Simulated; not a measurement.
# Li3Pt2Ga2, r2SCAN: a self-consistent calculation at fixed positions

Program: an electronic-structure code (development build), plane waves with its own PAW datasets. The cell is a crystal's, with a point defect. It was generated, and needn't be a real material.

## Input

Lengths are in Å, energies in eV and positions fractional. Keys for the starting density, mixing and convergence are left out.

```yaml
crystal:
  lattice:
    - [-3.260009, 5.879609, 3.105927]
    - [3.215116, 0.01636, 3.028315]
    - [3.270746, 2.964807, -0.039269]
  atoms:
    - { symbol: Li, position: [0.085934, 0.310561, 0.32035] }
    - { symbol: Li, position: [0.248015, 0.719323, 0.43515] }
    - { symbol: Li, position: [0.785156, 0.302757, 0.407808] }
    - { symbol: Pt, position: [0.340621, 0.121859, 0.772683] }
    - { symbol: Pt, position: [0.854523, 0.650069, 0.729416] }
    - { symbol: Ga, position: [0.010918, 0.954984, 0.009325] }
    - { symbol: Ga, position: [0.519884, 0.491685, 0.011254] }
kpoints:
  mp_grid: { grid: [3, 5, 5], shift: [0.5, 0.0, 0.0] }
magnetization:
  spin_polarized: false
scf:
  occupations: { method: fermi_dirac, width: 0.1468 }
  lower_state_search: "off"
hamiltonian:
  pseudopotentials: { kind: paw }
  xc: r2scan
basis:
  ecutwfc: 500
```

## Result

- Free energy: -33272.5125 eV per cell, -4753.2161 eV per atom (its zero depends on the PAW datasets)
- Energy extrapolated to zero smearing: -33272.4258 eV per cell
- Valence electrons: 71
- k-points at the start of the run: 38
- Spin: not polarised

Electrons near each atom are the smooth valence density's integral over a sphere (radii in Å: Li 1.40, Pt 1.40, Ga 1.40). The spheres may overlap, only waves up to 11 Å⁻¹ are summed, and the values aren't ionic charges.

| Atom | Electrons |
|---|---|
| Li 1 | 2.92 |
| Li 2 | 3.06 |
| Li 3 | 3.00 |
| Pt 4 | 16.99 |
| Pt 5 | 17.05 |
| Ga 6 | 12.22 |
| Ga 7 | 11.90 |

Long-wave Fourier components of the smooth valence density, as its integral over the cell times exp(-iG·r), in electrons:

| h k l | d, Å | Re | Im |
|---|---|---|---|
| 1 0 0 | 7.148 | 4.14 | -1.57 |
| 0 1 1 | 3.849 | -0.15 | 3.35 |
| 0 1 0 | 3.677 | -0.45 | 1.96 |
| 1 0 1 | 3.615 | -3.03 | -2.37 |
| 0 0 1 | 3.600 | 15.5 | 19.9 |
| 2 0 0 | 3.574 | 7.83 | 18.8 |
| 1 1 1 | 3.543 | 17.7 | -24.0 |
| 1 -1 0 | 3.519 | 21.2 | -27.1 |
| 1 -1 -1 | 3.253 | -2.64 | -12.1 |
| 1 1 0 | 3.067 | -1.88 | -2.75 |
| 2 0 1 | 2.948 | -1.26 | -10.8 |
| 1 0 -1 | 2.924 | -2.63 | -0.53 |
| 2 -1 0 | 2.809 | 0.84 | 0.32 |
| 2 1 1 | 2.764 | -1.02 | 3.61 |

This state isn't known to be the ground state.
